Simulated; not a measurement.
# S3, a composed functional: a self-consistent calculation at fixed positions

Program: an electronic-structure code (development build), plane waves with its own PAW datasets. The cell is a known structure type with other elements put in, then strained and with its atoms displaced. It was generated, and needn't be a real material.

## Input

Lengths are in Å, energies in eV and positions fractional. Keys for the starting density, mixing and convergence are left out.

```yaml
crystal:
  lattice:
    - [2.025811, 3.481584, -0.045463]
    - [-1.957649, 3.442231, 0.035283]
    - [-0.093077, -0.006775, 4.592768]
  atoms:
    - { symbol: S, position: [0.988374, 0.178283, 0.706256] }
    - { symbol: S, position: [0.782749, 0.035744, 0.945022] }
    - { symbol: S, position: [0.21304, 0.776117, 0.312421] }
kpoints:
  mp_grid: { grid: [5, 5, 4], shift: [0.0, 0.0, 0.0] }
magnetization:
  spin_polarized: false
scf:
  occupations: { method: fermi_dirac, width: 0.0133 }
  lower_state_search: "off"
hamiltonian:
  pseudopotentials: { kind: paw }
  xc:
    exchange: { pbe: { weight: 1.0, kappa: 1.27, mu: 0.147 } }
    correlation: pbe
basis:
  ecutwfc: 420
```

## Result

- Free energy: -2663.0238 eV per cell, -887.6746 eV per atom (its zero depends on the PAW datasets)
- Energy extrapolated to zero smearing: -2663.0238 eV per cell
- Valence electrons: 18
- k-points at the start of the run: 51
- Spin: not polarised

Electrons near each atom are the smooth valence density's integral over a sphere (radii in Å: S 1.32). The spheres may overlap, only waves up to 11 Å⁻¹ are summed, and the values aren't ionic charges.

| Atom | Electrons |
|---|---|
| S 1 | 6.06 |
| S 2 | 6.10 |
| S 3 | 5.24 |

Long-wave Fourier components of the smooth valence density, as its integral over the cell times exp(-iG·r), in electrons:

| h k l | d, Å | Re | Im |
|---|---|---|---|
| 0 0 1 | 4.590 | 1.13 | 1.45 |
| 1 0 0 | 3.480 | 4.52 | 0.22 |
| 1 1 0 | 3.461 | 5.98 | 0.32 |
| 0 1 0 | 3.422 | 4.83 | -0.43 |
| 1 0 -1 | 2.823 | 2.68 | 0.95 |
| 0 1 1 | 2.789 | 5.91 | 0.55 |
| 1 1 -1 | 2.767 | -1.48 | 2.79 |
| 1 1 1 | 2.760 | 1.02 | 1.63 |
| 1 0 1 | 2.726 | -3.27 | 4.50 |
| 0 1 -1 | 2.700 | -2.28 | -2.07 |
| 0 0 2 | 2.295 | -1.20 | 1.27 |
| 2 1 0 | 2.014 | 0.14 | -0.76 |
| 1 -1 0 | 1.990 | -0.48 | 1.27 |
| 1 2 0 | 1.980 | 0.20 | 0.50 |

This state isn't known to be the ground state.
